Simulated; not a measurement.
# O6Li2Nb2, PBE: a self-consistent calculation at fixed positions

Program: an electronic-structure code (development build), plane waves with its own PAW datasets. The cell matches entry 8103744 of the Crystallography Open Database, at 1.050 times its volume per atom.

## Input

Lengths are in Å, energies in eV and positions fractional. Keys for the starting density, mixing and convergence are left out.

```yaml
crystal:
  lattice:
    - [2.61100788, 1.50746437, 4.69141929]
    - [-2.61100788, 1.50746437, 4.69141929]
    - [0.0, -3.01492873, 4.69141929]
  atoms:
    - { symbol: O, position: [0.12973, 0.38053, 0.73973] }
    - { symbol: O, position: [0.73973, 0.12973, 0.38053] }
    - { symbol: O, position: [0.38053, 0.73973, 0.12973] }
    - { symbol: O, position: [0.23973, 0.88053, 0.62973] }
    - { symbol: O, position: [0.88053, 0.62973, 0.23973] }
    - { symbol: O, position: [0.62973, 0.23973, 0.88053] }
    - { symbol: Li, position: [0.3014, 0.3014, 0.3014] }
    - { symbol: Li, position: [0.8014, 0.8014, 0.8014] }
    - { symbol: Nb, position: [0.0198, 0.0198, 0.0198] }
    - { symbol: Nb, position: [0.5198, 0.5198, 0.5198] }
kpoints:
  mp_grid: { grid: [4, 4, 4], shift: [0.5, 0.5, 0.5] }
magnetization:
  spin_polarized: true
scf:
  occupations: { method: fermi_dirac, width: 0.1378 }
hamiltonian:
  pseudopotentials: { kind: paw }
  xc: pbe
basis:
  ecutwfc: 420
```

## Result

- Free energy: -12929.4367 eV per cell, -1292.9437 eV per atom (its zero depends on the PAW datasets)
- Energy extrapolated to zero smearing: -12929.4367 eV per cell
- Valence electrons: 68
- k-points at the start of the run: 10
- Spin: collinear, with every site's spin moment under 0.01 μB

Electrons near each atom are the smooth valence density's integral over a sphere (radii in Å: O 0.95, Li 1.40, Nb 1.40). The spheres may overlap, only waves up to 11 Å⁻¹ are summed, and the values aren't ionic charges.

| Atom | Electrons |
|---|---|
| O 1 | 5.74 |
| O 2 | 5.74 |
| O 3 | 5.74 |
| O 4 | 5.74 |
| O 5 | 5.74 |
| O 6 | 5.74 |
| Li 7 | 3.11 |
| Li 8 | 3.11 |
| Nb 9 | 11.91 |
| Nb 10 | 11.91 |

Long-wave Fourier components of the smooth valence density, as its integral over the cell times exp(-iG·r), in electrons:

| h k l | d, Å | Re | Im |
|---|---|---|---|
| 0 1 1 | 3.804 | 16.6 | -0.43 |
| 1 0 1 | 3.804 | 16.6 | -0.43 |
| 1 1 0 | 3.804 | 16.6 | -0.43 |
| 1 1 2 | 2.777 | 8.05 | -8.37 |
| 1 2 1 | 2.777 | 8.05 | -8.37 |
| 2 1 1 | 2.777 | 8.05 | -8.37 |
| 0 1 -1 | 2.611 | 3.21 | 0.00 |
| 1 0 -1 | 2.611 | 3.21 | 0.00 |
| 1 -1 0 | 2.611 | 3.21 | 0.00 |
| 2 2 2 | 2.346 | -13.8 | -3.66 |
| 0 2 1 | 2.281 | -17.2 | -0.05 |
| 2 0 1 | 2.281 | 17.2 | 0.05 |
| 0 1 2 | 2.281 | 17.2 | 0.05 |
| 1 0 2 | 2.281 | -17.2 | -0.05 |

This state isn't known to be the ground state.
